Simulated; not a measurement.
# Zn2Ca4N4, a composed functional: a self-consistent calculation at fixed positions

Program: an electronic-structure code (development build), plane waves with its own PAW datasets. The cell is a slab in vacuum. It was generated, and needn't be a real material.

## Input

Lengths are in Å, energies in eV and positions fractional. Keys for the starting density, mixing and convergence are left out.

```yaml
crystal:
  lattice:
    - [3.598923, 0.0, 0.0]
    - [1.810988, -6.533188, 0.0]
    - [0.0, 0.0, 22.73211936]
  atoms:
    - { symbol: Zn, position: [0.972709, 0.121287, 0.46962271] }
    - { symbol: Zn, position: [0.910376, 0.246311, 0.60904547] }
    - { symbol: Ca, position: [0.33566, 0.326941, 0.37392026] }
    - { symbol: Ca, position: [0.220109, 0.507287, 0.50741524] }
    - { symbol: Ca, position: [0.670864, 0.719937, 0.41472525] }
    - { symbol: Ca, position: [0.521771, 0.925299, 0.56000369] }
    - { symbol: "N", position: [0.11858, 0.843373, 0.4775372] }
    - { symbol: "N", position: [0.995009, 0.976548, 0.62607974] }
    - { symbol: "N", position: [0.754022, 0.378341, 0.43647835] }
    - { symbol: "N", position: [0.782609, 0.525311, 0.59133497] }
kpoints:
  mp_grid: { grid: [5, 3, 1], shift: [0.0, 0.0, 0.0] }
magnetization:
  spin_polarized: false
scf:
  occupations: { method: cold, width: 0.022 }
  lower_state_search: "off"
hamiltonian:
  pseudopotentials: { kind: paw }
  xc: { exchange: r2scan, correlation: pbe }
efield:
  axis: 3
  dipole_correction: true
basis:
  ecutwfc: 500
```

## Result

- Free energy: -15475.5001 eV per cell, -1547.5500 eV per atom (its zero depends on the PAW datasets)
- Energy extrapolated to zero smearing: -15475.4999 eV per cell
- Valence electrons: 84
- k-points at the start of the run: 8
- Spin: not polarised

Electrons near each atom are the smooth valence density's integral over a sphere (radii in Å: Zn 1.40, Ca 1.40, N 1.02). The spheres may overlap, only waves up to 11 Å⁻¹ are summed, and the values aren't ionic charges.

| Atom | Electrons |
|---|---|
| Zn 1 | 11.96 |
| Zn 2 | 11.92 |
| Ca 3 | 8.61 |
| Ca 4 | 8.60 |
| Ca 5 | 8.59 |
| Ca 6 | 8.56 |
| N 7 | 4.89 |
| N 8 | 4.63 |
| N 9 | 4.94 |
| N 10 | 4.58 |

Long-wave Fourier components of the smooth valence density, as the integral over the cell of the density times exp(-iG·r), in electrons:

| h k l | d, Å | Re | Im |
|---|---|---|---|
| 0 0 1 | 22.732 | -72.4 | 1.04 |
| 0 0 2 | 11.366 | 43.8 | -1.32 |
| 0 0 3 | 7.577 | -12.0 | -0.27 |
| 0 1 0 | 6.533 | 0.86 | -10.9 |
| 0 1 1 | 6.279 | 0.22 | 14.1 |
| 0 1 -1 | 6.279 | -2.49 | 1.38 |
| 0 0 4 | 5.683 | -9.84 | 4.15 |
| 0 1 2 | 5.664 | -0.49 | -9.11 |
| 0 1 -2 | 5.664 | 4.14 | 8.46 |
| 0 1 3 | 4.948 | -0.40 | -0.86 |
| 0 1 -3 | 4.948 | -4.81 | -12.7 |
| 0 0 5 | 4.546 | 16.2 | -9.23 |
| 0 1 4 | 4.288 | 2.76 | 9.44 |
| 0 1 -4 | 4.288 | 3.35 | 9.19 |

This state isn't known to be the ground state.
